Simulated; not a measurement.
# O4ClBi2Dy, a composed functional: a self-consistent calculation at fixed positions

Program: an electronic-structure code (development build), plane waves with its own PAW datasets. The cell is strained, with displaced atoms. It was generated, and needn't be a real material.

## Input

Lengths are in Å, energies in eV and positions fractional. Keys for the starting density, mixing and convergence are left out.

```yaml
crystal:
  lattice:
    - [3.785483, 0.027438, -0.02456]
    - [0.027438, 3.861984, 0.071369]
    - [-0.056651, 0.164622, 9.181282]
  atoms:
    - { symbol: O, position: [0.513365, 0.989882, 0.850262] }
    - { symbol: O, position: [0.015857, 0.513566, 0.839869] }
    - { symbol: O, position: [0.505474, 0.010352, 0.163045] }
    - { symbol: O, position: [0.9818, 0.508036, 0.161656] }
    - { symbol: Cl, position: [0.032572, 0.970314, 0.505897] }
    - { symbol: Bi, position: [0.503178, 0.513945, 0.726284] }
    - { symbol: Bi, position: [0.495495, 0.500211, 0.282892] }
    - { symbol: Dy, position: [0.006092, 0.986312, 0.007643] }
kpoints:
  mp_grid: { grid: [5, 5, 2], shift: [0.5, 0.5, 0.0] }
magnetization:
  spin_polarized: false
scf:
  occupations: { method: fermi_dirac, width: 0.01 }
  lower_state_search: "off"
hamiltonian:
  pseudopotentials: { kind: paw }
  xc: { exchange: slater, correlation: lda }
basis:
  ecutwfc: 420
```

## Result

- Free energy: -37828.8574 eV per cell, -4728.6072 eV per atom (its zero depends on the PAW datasets)
- Energy extrapolated to zero smearing: -37828.8440 eV per cell
- Valence electrons: 81
- k-points at the start of the run: 26
- Spin: not polarised

Electrons near each atom are the smooth valence density's integral over a sphere (radii in Å: O 0.95, Cl 1.28, Bi 1.40, Dy 1.40). The spheres may overlap, only waves up to 11 Å⁻¹ are summed, and the values aren't ionic charges.

| Atom | Electrons |
|---|---|
| O 1 | 5.65 |
| O 2 | 5.67 |
| O 3 | 5.66 |
| O 4 | 5.68 |
| Cl 5 | 6.14 |
| Bi 6 | 12.83 |
| Bi 7 | 12.80 |
| Dy 8 | 17.93 |

Long-wave Fourier components of the smooth valence density, as its integral over the cell times exp(-iG·r), in electrons:

| h k l | d, Å | Re | Im |
|---|---|---|---|
| 0 0 1 | 9.176 | 20.0 | -0.80 |
| 0 0 2 | 4.588 | -8.10 | -0.34 |
| 0 1 0 | 3.860 | -0.11 | 3.67 |
| 1 0 0 | 3.785 | -0.12 | -0.90 |
| 0 1 1 | 3.605 | 12.0 | -0.14 |
| 1 0 -1 | 3.515 | 12.6 | 1.12 |
| 0 1 -1 | 3.512 | 14.7 | 1.44 |
| 1 0 1 | 3.483 | 13.1 | 0.33 |
| 0 0 3 | 3.059 | -0.70 | -0.89 |
| 0 1 2 | 3.008 | 30.8 | -1.19 |
| 1 0 -2 | 2.939 | 28.9 | 1.15 |
| 0 1 -2 | 2.902 | 30.4 | 2.81 |
| 1 0 2 | 2.901 | 29.9 | -3.78 |
| 1 1 0 | 2.723 | 12.1 | 0.96 |

This state isn't known to be the ground state.
